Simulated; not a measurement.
# P2Ge2Se8Cd2, a composed functional: a self-consistent calculation at fixed positions

Program: an electronic-structure code (development build), plane waves with its own PAW datasets. The cell is a known structure type with other elements put in, at an estimated volume. It was generated, and needn't be a real material.

## Input

Lengths are in Å, energies in eV and positions fractional. Keys for the starting density, mixing and convergence are left out.

```yaml
crystal:
  lattice:
    - [-10.58961, 0.0, 0.0]
    - [0.0, -5.233252, 3.286448]
    - [0.0, 5.233252, 3.286448]
  atoms:
    - { symbol: P, position: [0.5, 0.64195, 0.64195] }
    - { symbol: P, position: [0.0, 0.64195, 0.64195] }
    - { symbol: Ge, position: [0.25, 0.93498, 0.37542] }
    - { symbol: Ge, position: [0.75, 0.37542, 0.93498] }
    - { symbol: Se, position: [0.25, 0.33542, 0.46238] }
    - { symbol: Se, position: [0.75, 0.46238, 0.33542] }
    - { symbol: Se, position: [0.42509, 0.71081, 0.17155] }
    - { symbol: Se, position: [0.57491, 0.17155, 0.71081] }
    - { symbol: Se, position: [0.07491, 0.71081, 0.17155] }
    - { symbol: Se, position: [0.92509, 0.17155, 0.71081] }
    - { symbol: Se, position: [0.75, 0.75185, 0.92877] }
    - { symbol: Se, position: [0.25, 0.92877, 0.75185] }
    - { symbol: Cd, position: [0.25, 0.3709, 0.03446] }
    - { symbol: Cd, position: [0.75, 0.03446, 0.3709] }
kpoints:
  mp_grid: { grid: [2, 3, 3], shift: [0.5, 0.5, 0.5] }
magnetization:
  spin_polarized: false
scf:
  occupations: { method: cold, width: 0.0582 }
  lower_state_search: "off"
hamiltonian:
  pseudopotentials: { kind: paw }
  xc:
    exchange: { pbe: { weight: 1.0, kappa: 0.584, mu: 0.219 } }
    correlation: pbesol
total_charge: -1
basis:
  ecutwfc: 420
```

## Result

- Free energy: -70379.5102 eV per cell, -5027.1079 eV per atom (its zero depends on the PAW datasets)
- Energy extrapolated to zero smearing: -70379.5102 eV per cell
- Valence electrons: 207
- k-points at the start of the run: 4
- Spin: not polarised

Electrons near each atom are the smooth valence density's integral over a sphere (radii in Å: P 1.39, Ge 1.40, Se 1.40, Cd 1.40). The spheres may overlap, only waves up to 11 Å⁻¹ are summed, and the values aren't ionic charges.

| Atom | Electrons |
|---|---|
| P 1 | 3.81 |
| P 2 | 3.81 |
| Ge 3 | 13.33 |
| Ge 4 | 13.33 |
| Se 5 | 15.02 |
| Se 6 | 15.02 |
| Se 7 | 15.00 |
| Se 8 | 15.00 |
| Se 9 | 15.00 |
| Se 10 | 15.00 |
| Se 11 | 15.05 |
| Se 12 | 15.05 |
| Cd 13 | 18.83 |
| Cd 14 | 18.83 |

Long-wave Fourier components of the smooth valence density, as its integral over the cell times exp(-iG·r), in electrons:

| h k l | d, Å | Re | Im |
|---|---|---|---|
| 0 0 1 | 5.566 | 1.41 | -7.23 |
| 0 1 0 | 5.566 | 1.41 | -7.23 |
| 2 0 0 | 5.295 | -74.3 | 0.00 |
| 0 1 -1 | 5.233 | -55.3 | 0.00 |
| 1 0 1 | 4.927 | -11.0 | 0.55 |
| 1 0 -1 | 4.927 | 11.0 | 0.55 |
| 1 1 0 | 4.927 | 11.0 | -0.55 |
| 1 -1 0 | 4.927 | -11.0 | -0.55 |
| 1 1 -1 | 4.692 | -18.9 | 0.00 |
| 1 -1 1 | 4.692 | 18.9 | 0.00 |
| 2 0 1 | 3.836 | 0.57 | 18.9 |
| 2 0 -1 | 3.836 | 0.57 | -18.9 |
| 2 1 0 | 3.836 | 0.57 | 18.9 |
| 2 -1 0 | 3.836 | 0.57 | -18.9 |

This state isn't known to be the ground state.
